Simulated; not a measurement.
# La3, a composed functional: a self-consistent calculation at fixed positions

Program: an electronic-structure code (development build), plane waves with its own PAW datasets. The cell is a known structure type with other elements put in, at an estimated volume. It was generated, and needn't be a real material.

## Input

Lengths are in Å, energies in eV and positions fractional. Keys for the starting density, mixing and convergence are left out.

```yaml
crystal:
  lattice:
    - [0.752616, -3.663196, 0.0]
    - [0.0, 1.90891, -3.215819]
    - [8.538633, 3.663196, 0.0]
  atoms:
    - { symbol: La, position: [0.0, 0.0, 0.0] }
    - { symbol: La, position: [0.22222, 0.77778, 0.66666] }
    - { symbol: La, position: [0.77778, 0.22222, 0.33334] }
kpoints:
  mp_grid: { grid: [4, 4, 1], shift: [0, 0, 0] }
magnetization:
  spin_polarized: false
scf:
  occupations: { method: fermi_dirac }
hamiltonian:
  pseudopotentials: { kind: paw }
  xc: { exchange: pbesol, correlation: pbesol, exx: { coeff: 0.146 } }
basis:
  ecutwfc: 420
```

## Result

The hybrid ran on the mesh above. Its free energy and density were then corrected to a 6×6×2 mesh, by adding the change that a PBEsol run showed between the two meshes.

- Free energy: -18533.0193 eV per cell, -6177.6731 eV per atom (its zero depends on the PAW datasets)
- Valence electrons: 33
- k-points at the start of the run: 7
- Spin: not polarised

Electrons near each atom are the smooth valence density's integral over a sphere (radii in Å: La 1.40). The spheres may overlap, only waves up to 11 Å⁻¹ are summed, and the values aren't ionic charges.

| Atom | Electrons |
|---|---|
| La 1 | 8.24 |
| La 2 | 8.23 |
| La 3 | 8.23 |

Long-wave Fourier components of the smooth valence density, as its integral over the cell times exp(-iG·r), in electrons:

| h k l | d, Å | Re | Im |
|---|---|---|---|
| 1 0 0 | 3.216 | 5.86 | 0.00 |
| 1 -1 -1 | 3.216 | 5.87 | 0.00 |
| 0 1 0 | 3.216 | 5.86 | 0.00 |
| 0 1 1 | 3.150 | -3.69 | 0.00 |
| 1 0 -1 | 3.150 | -3.69 | 0.00 |
| 1 -1 0 | 3.150 | -3.75 | 0.00 |
| 0 0 3 | 3.012 | 11.8 | 0.00 |
| 1 0 1 | 2.922 | 9.47 | 0.00 |
| 0 1 -1 | 2.922 | 9.47 | 0.00 |
| 1 -1 -2 | 2.922 | 9.46 | 0.00 |
| 1 -1 1 | 2.780 | 8.67 | 0.00 |
| 0 1 2 | 2.780 | 8.65 | 0.00 |
| 1 0 -2 | 2.780 | 8.65 | 0.00 |
| 0 1 -2 | 2.485 | -2.41 | 0.00 |

This state isn't known to be the ground state.
